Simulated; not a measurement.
# HgCs2Br6, r2SCAN: a self-consistent calculation at fixed positions

Program: an electronic-structure code (development build), plane waves with its own PAW datasets. The cell is a slab in vacuum. It was generated, and needn't be a real material.

## Input

Lengths are in Å, energies in eV and positions fractional. Keys for the starting density, mixing and convergence are left out.

```yaml
crystal:
  lattice:
    - [7.477822, 0.0, 0.0]
    - [0.124676, 10.757865, 0.0]
    - [0.0, 0.0, 12.16217]
  atoms:
    - { symbol: Hg, position: [0.376318, 0.392354, 0.238659] }
    - { symbol: Cs, position: [0.903549, 0.639989, 0.23785] }
    - { symbol: Cs, position: [0.887593, 0.137542, 0.232993] }
    - { symbol: Br, position: [0.622666, 0.392536, 0.076488] }
    - { symbol: Br, position: [0.381898, 0.642844, 0.239342] }
    - { symbol: Br, position: [0.637356, 0.8908, 0.070155] }
    - { symbol: Br, position: [0.362069, 0.13988, 0.228178] }
    - { symbol: Br, position: [0.144565, 0.881128, 0.062927] }
    - { symbol: Br, position: [0.142897, 0.391729, 0.093682] }
kpoints:
  mp_grid: { grid: [3, 2, 1], shift: [0.0, 0.5, 0.0] }
magnetization:
  spin_polarized: false
scf:
  occupations: { method: fermi_dirac }
  lower_state_search: "off"
hamiltonian:
  pseudopotentials: { kind: paw }
  xc: r2scan
basis:
  ecutwfc: 500
```

## Result

- Free energy: -41963.0560 eV per cell, -4662.5618 eV per atom (its zero depends on the PAW datasets)
- Energy extrapolated to zero smearing: -41962.8848 eV per cell
- Valence electrons: 80
- k-points at the start of the run: 3
- Spin: not polarised

Electrons near each atom are the smooth valence density's integral over a sphere (radii in Å: Hg 1.40, Cs 1.40, Br 1.40). The spheres may overlap, only waves up to 11 Å⁻¹ are summed, and the values aren't ionic charges.

| Atom | Electrons |
|---|---|
| Hg 1 | 18.52 |
| Cs 2 | 6.67 |
| Cs 3 | 6.67 |
| Br 4 | 5.99 |
| Br 5 | 6.00 |
| Br 6 | 5.85 |
| Br 7 | 5.99 |
| Br 8 | 5.85 |
| Br 9 | 6.08 |

Long-wave Fourier components of the smooth valence density, as its integral over the cell times exp(-iG·r), in electrons:

| h k l | d, Å | Re | Im |
|---|---|---|---|
| 0 0 1 | 12.162 | 28.3 | -60.9 |
| 0 1 0 | 10.758 | -15.0 | -11.3 |
| 0 1 1 | 8.058 | -12.4 | 14.8 |
| 0 1 -1 | 8.058 | 11.6 | -15.9 |
| 1 0 0 | 7.477 | -11.2 | -13.8 |
| 1 0 1 | 6.370 | -14.6 | 9.01 |
| 1 0 -1 | 6.370 | 11.7 | -11.6 |
| 1 1 0 | 6.173 | 2.27 | 18.1 |
| 1 -1 0 | 6.107 | 17.6 | 1.91 |
| 0 0 2 | 6.081 | -28.3 | -25.7 |
| 1 1 1 | 5.505 | 17.7 | 0.40 |
| 1 1 -1 | 5.505 | -16.7 | 3.22 |
| 1 -1 1 | 5.457 | 3.98 | -17.4 |
| 1 -1 -1 | 5.457 | -1.17 | 16.5 |

This state isn't known to be the ground state.
